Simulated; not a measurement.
# Ba3BNb2F9, PBE: a self-consistent calculation at fixed positions

Program: an electronic-structure code (development build), plane waves with its own PAW datasets. The cell is a known structure type with other elements put in, then strained and with its atoms displaced. It was generated, and needn't be a real material.

## Input

Lengths are in Å, energies in eV and positions fractional. Keys for the starting density, mixing and convergence are left out.

```yaml
crystal:
  lattice:
    - [5.808038, -0.061273, 0.078634]
    - [-2.957083, 5.259596, 0.053261]
    - [0.0965, 0.131188, 7.277372]
  atoms:
    - { symbol: Ba, position: [0.303512, 0.651785, 0.705457] }
    - { symbol: Ba, position: [0.657466, 0.35751, 0.333079] }
    - { symbol: Ba, position: [0.027349, 0.050448, 0.995322] }
    - { symbol: B, position: [0.046825, 0.042695, 0.523599] }
    - { symbol: Nb, position: [0.330585, 0.675206, 0.201687] }
    - { symbol: Nb, position: [0.653044, 0.333165, 0.829197] }
    - { symbol: F, position: [0.515837, 0.007793, 0.985172] }
    - { symbol: F, position: [0.985957, 0.467084, 0.990944] }
    - { symbol: F, position: [0.457882, 0.48906, 0.006822] }
    - { symbol: F, position: [0.194628, 0.353418, 0.359879] }
    - { symbol: F, position: [0.676025, 0.809157, 0.333957] }
    - { symbol: F, position: [0.142481, 0.800482, 0.332687] }
    - { symbol: F, position: [0.392312, 0.193455, 0.670724] }
    - { symbol: F, position: [0.842001, 0.629092, 0.681113] }
    - { symbol: F, position: [0.81537, 0.132475, 0.662859] }
kpoints:
  mp_grid: { grid: [4, 4, 3], shift: [0.5, 0.5, 0.5] }
magnetization:
  spin_polarized: false
scf:
  occupations: { method: fermi_dirac }
  lower_state_search: "off"
hamiltonian:
  pseudopotentials: { kind: paw }
  xc: pbe
basis:
  ecutwfc: 420
```

## Result

- Free energy: -34384.6386 eV per cell, -2292.3092 eV per atom (its zero depends on the PAW datasets)
- Energy extrapolated to zero smearing: -34384.4235 eV per cell
- Valence electrons: 122
- k-points at the start of the run: 24
- Spin: not polarised

Electrons near each atom are the smooth valence density's integral over a sphere (radii in Å: Ba 1.40, B 1.15, Nb 1.40, F 0.96). The spheres may overlap, only waves up to 11 Å⁻¹ are summed, and the values aren't ionic charges.

| Atom | Electrons |
|---|---|
| Ba 1 | 7.44 |
| Ba 2 | 7.42 |
| Ba 3 | 7.45 |
| B 4 | 2.20 |
| Nb 5 | 12.02 |
| Nb 6 | 12.55 |
| F 7 | 6.76 |
| F 8 | 6.76 |
| F 9 | 6.76 |
| F 10 | 6.75 |
| F 11 | 6.72 |
| F 12 | 6.79 |
| F 13 | 6.86 |
| F 14 | 6.81 |
| F 15 | 6.69 |

Long-wave Fourier components of the smooth valence density, as its integral over the cell times exp(-iG·r), in electrons:

| h k l | d, Å | Re | Im |
|---|---|---|---|
| 0 0 1 | 7.272 | 7.68 | 2.12 |
| 0 1 0 | 5.226 | -12.9 | -3.37 |
| 1 -1 0 | 5.122 | -8.37 | -0.10 |
| 1 0 0 | 5.029 | -9.55 | -1.54 |
| 0 1 1 | 4.318 | 13.6 | -1.60 |
| 1 0 1 | 4.218 | -21.7 | -1.17 |
| 1 -1 1 | 4.200 | 7.72 | -1.07 |
| 1 -1 -1 | 4.175 | -22.0 | 5.40 |
| 0 1 -1 | 4.173 | -22.7 | -4.78 |
| 1 0 -1 | 4.059 | 8.64 | 0.10 |
| 0 0 2 | 3.636 | -10.5 | 6.22 |
| 0 1 2 | 3.036 | 8.18 | -11.6 |
| 1 -2 0 | 3.016 | 9.19 | 5.31 |
| 1 0 2 | 3.006 | 1.38 | -1.55 |

This state isn't known to be the ground state.
